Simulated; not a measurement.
# Sb4Y4, PBE: a self-consistent calculation at fixed positions

Program: an electronic-structure code (development build), plane waves with its own PAW datasets. The cell is disordered. It was generated, and needn't be a real material.

## Input

Lengths are in Å, energies in eV and positions fractional. Keys for the starting density, mixing and convergence are left out.

```yaml
crystal:
  lattice:
    - [6.976404, -0.072953, -0.455104]
    - [-0.351016, 6.10898, -0.605063]
    - [0.344454, 0.868358, 5.996152]
  atoms:
    - { symbol: Sb, position: [0.253763, 0.584756, 0.85973] }
    - { symbol: Sb, position: [0.585304, 0.548734, 0.59966] }
    - { symbol: Sb, position: [0.287915, 0.147733, 0.06528] }
    - { symbol: Sb, position: [0.911148, 0.796376, 0.764448] }
    - { symbol: "Y", position: [0.834196, 0.301895, 0.115492] }
    - { symbol: "Y", position: [0.164173, 0.196215, 0.562807] }
    - { symbol: "Y", position: [0.600185, 0.790684, 0.131165] }
    - { symbol: "Y", position: [0.134161, 0.70948, 0.328121] }
kpoints:
  mp_grid: { grid: [3, 3, 3], shift: [0.5, 0.5, 0.5] }
magnetization:
  spin_polarized: false
scf:
  occupations: { method: fermi_dirac }
  lower_state_search: "off"
hamiltonian:
  pseudopotentials: { kind: paw }
  xc: pbe
basis:
  ecutwfc: 420
```

## Result

- Free energy: -41334.0447 eV per cell, -5166.7556 eV per atom (its zero depends on the PAW datasets)
- Energy extrapolated to zero smearing: -41333.8928 eV per cell
- Valence electrons: 104
- k-points at the start of the run: 14
- Spin: not polarised

Electrons near each atom are the smooth valence density's integral over a sphere (radii in Å: Sb 1.40, Y 1.40). The spheres may overlap, only waves up to 11 Å⁻¹ are summed, and the values aren't ionic charges.

| Atom | Electrons |
|---|---|
| Sb 1 | 13.24 |
| Sb 2 | 13.09 |
| Sb 3 | 13.15 |
| Sb 4 | 13.16 |
| Y 5 | 8.75 |
| Y 6 | 8.86 |
| Y 7 | 8.86 |
| Y 8 | 8.88 |

Long-wave Fourier components of the smooth valence density, as its integral over the cell times exp(-iG·r), in electrons:

| h k l | d, Å | Re | Im |
|---|---|---|---|
| 1 0 0 | 6.979 | 4.52 | -13.9 |
| 0 1 0 | 6.132 | -11.9 | 12.9 |
| 0 0 1 | 6.063 | 11.0 | 8.48 |
| 1 -1 0 | 4.751 | 18.2 | -2.51 |
| 1 0 -1 | 4.592 | -0.88 | -9.32 |
| 1 0 1 | 4.562 | -1.14 | -1.80 |
| 1 1 0 | 4.474 | -1.51 | -2.07 |
| 0 1 1 | 4.403 | -4.05 | -14.4 |
| 0 1 -1 | 4.225 | 18.5 | 6.64 |
| 1 -1 -1 | 3.808 | -11.2 | -12.3 |
| 1 -1 1 | 3.675 | -10.5 | 21.8 |
| 1 1 1 | 3.645 | -22.6 | 10.2 |
| 1 1 -1 | 3.556 | 4.14 | -0.86 |
| 2 0 0 | 3.489 | -14.3 | -6.71 |

This state isn't known to be the ground state.
